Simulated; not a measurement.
# Ni2Sn2Ti2, PBEsol: a self-consistent calculation at fixed positions

Program: an electronic-structure code (development build), plane waves with its own PAW datasets. The cell is strained, with displaced atoms. It was generated, and needn't be a real material.

## Input

Lengths are in Å, energies in eV and positions fractional. Keys for the starting density, mixing and convergence are left out.

```yaml
crystal:
  lattice:
    - [-5.941945, 3.008222, 2.99961]
    - [2.94412, 0.001081, 2.944825]
    - [2.947873, 2.964695, -0.002671]
  atoms:
    - { symbol: Ni, position: [0.216296, 0.762988, 0.698457] }
    - { symbol: Ni, position: [0.723443, 0.247983, 0.178237] }
    - { symbol: Sn, position: [0.134444, 0.406392, 0.39714] }
    - { symbol: Sn, position: [0.65657, 0.885842, 0.861352] }
    - { symbol: Ti, position: [0.049099, 0.001695, 0.976364] }
    - { symbol: Ti, position: [0.512884, 0.497731, 0.527809] }
kpoints:
  mp_grid: { grid: [3, 5, 5], shift: [0.0, 0.5, 0.0] }
magnetization:
  spin_polarized: false
scf:
  occupations: { method: fermi_dirac }
  lower_state_search: "off"
hamiltonian:
  pseudopotentials: { kind: paw }
  xc: pbesol
basis:
  ecutwfc: 420
```

## Result

- Free energy: -28454.6549 eV per cell, -4742.4425 eV per atom (its zero depends on the PAW datasets)
- Energy extrapolated to zero smearing: -28454.6007 eV per cell
- Valence electrons: 88
- k-points at the start of the run: 38
- Spin: not polarised

Electrons near each atom are the smooth valence density's integral over a sphere (radii in Å: Ni 1.38, Sn 1.40, Ti 1.40). The spheres may overlap, only waves up to 11 Å⁻¹ are summed, and the values aren't ionic charges.

| Atom | Electrons |
|---|---|
| Ni 1 | 17.95 |
| Ni 2 | 17.87 |
| Sn 3 | 13.07 |
| Sn 4 | 12.83 |
| Ti 5 | 11.28 |
| Ti 6 | 11.00 |

Long-wave Fourier components of the smooth valence density, as the integral over the cell of the density times exp(-iG·r), in electrons:

| h k l | d, Å | Re | Im |
|---|---|---|---|
| 1 0 0 | 6.902 | 1.65 | -1.18 |
| 0 0 1 | 3.573 | 0.33 | 4.95 |
| 1 -1 -1 | 3.556 | -1.28 | -6.76 |
| 0 1 0 | 3.556 | 0.68 | 0.74 |
| 2 0 0 | 3.451 | -17.0 | -34.3 |
| 1 0 -1 | 3.417 | -11.3 | 20.6 |
| 0 1 1 | 3.413 | -8.27 | 7.39 |
| 1 -1 0 | 3.411 | -12.6 | 8.32 |
| 1 0 1 | 2.975 | 20.7 | 14.4 |
| 1 1 0 | 2.959 | 25.1 | 5.63 |
| 2 -1 -1 | 2.958 | 23.7 | -2.77 |
| 1 1 1 | 2.725 | 2.98 | 0.28 |
| 2 -1 0 | 2.724 | -5.11 | -1.24 |
| 2 0 -1 | 2.722 | -6.69 | -1.59 |

This state isn't known to be the ground state. Spin polarisation was switched off, and a magnetic state may lie much lower.
